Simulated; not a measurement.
# Rh8Sr4, r2SCAN: a self-consistent calculation at fixed positions

Program: an electronic-structure code (development build), plane waves with its own PAW datasets. The cell is a slab in vacuum. It was generated, and needn't be a real material.

## Input

Lengths are in Å, energies in eV and positions fractional. Keys for the starting density, mixing and convergence are left out.

```yaml
crystal:
  lattice:
    - [5.487017, 0.0, 0.0]
    - [-2.752834, 4.744835, 0.0]
    - [0.0, 0.0, 24.25834521]
  atoms:
    - { symbol: Rh, position: [0.778546, 0.672414, 0.35666978] }
    - { symbol: Rh, position: [0.548198, 0.029187, 0.53870077] }
    - { symbol: Rh, position: [0.337949, 0.680003, 0.36382528] }
    - { symbol: Rh, position: [0.035048, 0.097095, 0.53903303] }
    - { symbol: Rh, position: [0.194034, 0.893197, 0.45178929] }
    - { symbol: Rh, position: [0.796343, 0.206185, 0.64960512] }
    - { symbol: Rh, position: [0.258018, 0.188434, 0.35039488] }
    - { symbol: Rh, position: [0.016056, 0.523199, 0.5533293] }
    - { symbol: Sr, position: [0.849334, 0.184039, 0.43783302] }
    - { symbol: Sr, position: [0.4686, 0.491137, 0.60593252] }
    - { symbol: Sr, position: [0.466405, 0.477346, 0.48472361] }
    - { symbol: Sr, position: [0.088201, 0.832583, 0.64956794] }
kpoints:
  mp_grid: { grid: [4, 4, 1], shift: [0.0, 0.0, 0.0] }
magnetization:
  spin_polarized: false
scf:
  occupations: { method: fermi_dirac, width: 0.0156 }
  lower_state_search: "off"
hamiltonian:
  pseudopotentials: { kind: paw }
  xc: r2scan
efield:
  axis: 3
  dipole_correction: true
basis:
  ecutwfc: 500
```

## Result

- Free energy: -65536.7615 eV per cell, -5461.3968 eV per atom (its zero depends on the PAW datasets)
- Energy extrapolated to zero smearing: -65536.7550 eV per cell
- Valence electrons: 176
- k-points at the start of the run: 10
- Spin: not polarised

Electrons near each atom are the smooth valence density's integral over a sphere (radii in Å: Rh 1.40, Sr 1.40). The spheres may overlap, only waves up to 11 Å⁻¹ are summed, and the values aren't ionic charges.

| Atom | Electrons |
|---|---|
| Rh 1 | 16.02 |
| Rh 2 | 16.32 |
| Rh 3 | 16.11 |
| Rh 4 | 16.54 |
| Rh 5 | 16.14 |
| Rh 6 | 16.13 |
| Rh 7 | 16.00 |
| Rh 8 | 16.39 |
| Sr 9 | 8.22 |
| Sr 10 | 8.24 |
| Sr 11 | 8.31 |
| Sr 12 | 8.16 |

Long-wave Fourier components of the smooth valence density, as its integral over the cell times exp(-iG·r), in electrons:

| h k l | d, Å | Re | Im |
|---|---|---|---|
| 0 0 1 | 24.258 | -139 | -7.99 |
| 0 0 2 | 12.129 | 54.9 | 6.31 |
| 0 0 3 | 8.086 | 15.9 | 7.07 |
| 0 0 4 | 6.065 | -33.1 | -24.6 |
| 0 0 5 | 4.852 | 3.94 | 34.7 |
| 1 -1 0 | 4.754 | -5.32 | -1.58 |
| 1 0 0 | 4.746 | 13.9 | -12.8 |
| 0 1 0 | 4.745 | 11.4 | -3.27 |
| 1 -1 1 | 4.665 | 0.24 | -20.8 |
| 1 -1 -1 | 4.665 | 14.2 | 21.8 |
| 1 0 1 | 4.658 | -30.0 | 22.0 |
| 1 0 -1 | 4.658 | 6.35 | 1.48 |
| 0 1 1 | 4.657 | 5.50 | 8.08 |
| 0 1 -1 | 4.657 | -28.7 | -1.33 |

This state isn't known to be the ground state.
